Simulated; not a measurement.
# Mg2Tl2, PBE: a self-consistent calculation at fixed positions

Program: an electronic-structure code (development build), plane waves with its own PAW datasets. The cell is strained, with displaced atoms. It was generated, and needn't be a real material.

## Input

Lengths are in Å, energies in eV and positions fractional. Keys for the starting density, mixing and convergence are left out.

```yaml
crystal:
  lattice:
    - [3.666716, 0.08781, -3.614303]
    - [0.09513, 3.60905, 0.007321]
    - [3.705571, 0.102451, 3.653158]
  atoms:
    - { symbol: Mg, position: [0.990947, 0.02895, 0.036731] }
    - { symbol: Mg, position: [0.456279, 0.96539, 0.487977] }
    - { symbol: Tl, position: [0.023364, 0.532077, 0.462443] }
    - { symbol: Tl, position: [0.447652, 0.478866, 0.989698] }
kpoints:
  mp_grid: { grid: [4, 5, 4], shift: [0.5, 0.0, 0.5] }
magnetization:
  spin_polarized: false
scf:
  occupations: { method: fermi_dirac }
  lower_state_search: "off"
hamiltonian:
  pseudopotentials: { kind: paw }
  xc: pbe
basis:
  ecutwfc: 420
```

## Result

- Free energy: -26735.5146 eV per cell, -6683.8786 eV per atom (its zero depends on the PAW datasets)
- Energy extrapolated to zero smearing: -26735.4832 eV per cell
- Valence electrons: 46
- k-points at the start of the run: 40
- Spin: not polarised

Electrons near each atom are the smooth valence density's integral over a sphere (radii in Å: Mg 1.40, Tl 1.40). The spheres may overlap, only waves up to 11 Å⁻¹ are summed, and the values aren't ionic charges.

| Atom | Electrons |
|---|---|
| Mg 1 | 8.87 |
| Mg 2 | 8.85 |
| Tl 3 | 11.40 |
| Tl 4 | 11.38 |

Long-wave Fourier components of the smooth valence density, as its integral over the cell times exp(-iG·r), in electrons:

| h k l | d, Å | Re | Im |
|---|---|---|---|
| 0 0 1 | 5.200 | 0.06 | -4.36 |
| 1 0 0 | 5.146 | 0.75 | -6.66 |
| 1 0 1 | 3.682 | -1.35 | -2.67 |
| 1 0 -1 | 3.634 | -0.93 | 4.64 |
| 0 1 0 | 3.605 | -1.30 | 0.83 |
| 0 1 1 | 3.019 | -0.17 | -6.04 |
| 1 1 0 | 3.001 | 0.49 | 1.18 |
| 0 1 -1 | 2.910 | -0.56 | -3.91 |
| 1 -1 0 | 2.907 | -0.30 | 2.14 |
| 1 1 1 | 2.646 | 22.8 | 3.56 |
| 0 0 2 | 2.600 | 23.3 | 1.41 |
| 2 0 0 | 2.573 | 22.0 | 6.00 |
| 1 -1 -1 | 2.564 | 23.6 | 2.58 |
| 1 1 -1 | 2.555 | 22.3 | 2.42 |

This state isn't known to be the ground state.
